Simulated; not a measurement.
# Sb2Be2Na2, a composed functional: a self-consistent calculation at fixed positions

Program: an electronic-structure code (development build), plane waves with its own PAW datasets. The cell is strained, with displaced atoms. It was generated, and needn't be a real material.

## Input

Lengths are in Å, energies in eV and positions fractional. Keys for the starting density, mixing and convergence are left out.

```yaml
crystal:
  lattice:
    - [4.115965, -0.070765, 0.065395]
    - [-2.119266, 3.682928, -0.026781]
    - [0.147075, 0.015364, 9.550671]
  atoms:
    - { symbol: Sb, position: [0.352908, 0.695284, 0.244808] }
    - { symbol: Sb, position: [0.636296, 0.331177, 0.741155] }
    - { symbol: Be, position: [0.323321, 0.634844, 0.755528] }
    - { symbol: Be, position: [0.648502, 0.34629, 0.242715] }
    - { symbol: Na, position: [0.98028, 0.996274, 0.998397] }
    - { symbol: Na, position: [0.987149, 0.975165, 0.499164] }
kpoints:
  mp_grid: { grid: [5, 5, 2], shift: [0.5, 0.0, 0.0] }
magnetization:
  spin_polarized: false
scf:
  occupations: { method: fermi_dirac, width: 0.0105 }
  lower_state_search: "off"
hamiltonian:
  pseudopotentials: { kind: paw }
  xc: { exchange: { rpw86: 0.7, slater: 0.3 }, correlation: lda }
basis:
  ecutwfc: 420
```

## Result

- Free energy: -16212.5323 eV per cell, -2702.0887 eV per atom (its zero depends on the PAW datasets)
- Energy extrapolated to zero smearing: -16212.5323 eV per cell
- Valence electrons: 52
- k-points at the start of the run: 26
- Spin: not polarised

Electrons near each atom are the smooth valence density's integral over a sphere (radii in Å: Sb 1.40, Be 1.31, Na 1.40). The spheres may overlap, only waves up to 11 Å⁻¹ are summed, and the values aren't ionic charges.

| Atom | Electrons |
|---|---|
| Sb 1 | 13.35 |
| Sb 2 | 13.36 |
| Be 3 | 1.87 |
| Be 4 | 1.85 |
| Na 5 | 8.21 |
| Na 6 | 8.21 |

Long-wave Fourier components of the smooth valence density, as the integral over the cell of the density times exp(-iG·r), in electrons:

| h k l | d, Å | Re | Im |
|---|---|---|---|
| 0 0 1 | 9.547 | -0.18 | 0.03 |
| 0 0 2 | 4.774 | -11.0 | -1.91 |
| 0 1 0 | 3.646 | 4.52 | 1.95 |
| 1 -1 0 | 3.636 | 4.37 | -0.93 |
| 1 0 0 | 3.531 | 0.42 | 0.94 |
| 1 -1 1 | 3.427 | 16.2 | 4.10 |
| 0 1 1 | 3.411 | 17.0 | -1.68 |
| 0 1 -1 | 3.401 | -16.6 | 1.38 |
| 1 -1 -1 | 3.369 | -16.1 | -0.06 |
| 1 0 1 | 3.343 | -13.8 | -0.73 |
| 1 0 -1 | 3.281 | 13.8 | 0.02 |
| 0 0 3 | 3.182 | 0.46 | 0.18 |
| 1 -1 2 | 2.929 | 20.7 | 1.90 |
| 0 1 2 | 2.903 | 20.4 | 1.46 |

This state isn't known to be the ground state.
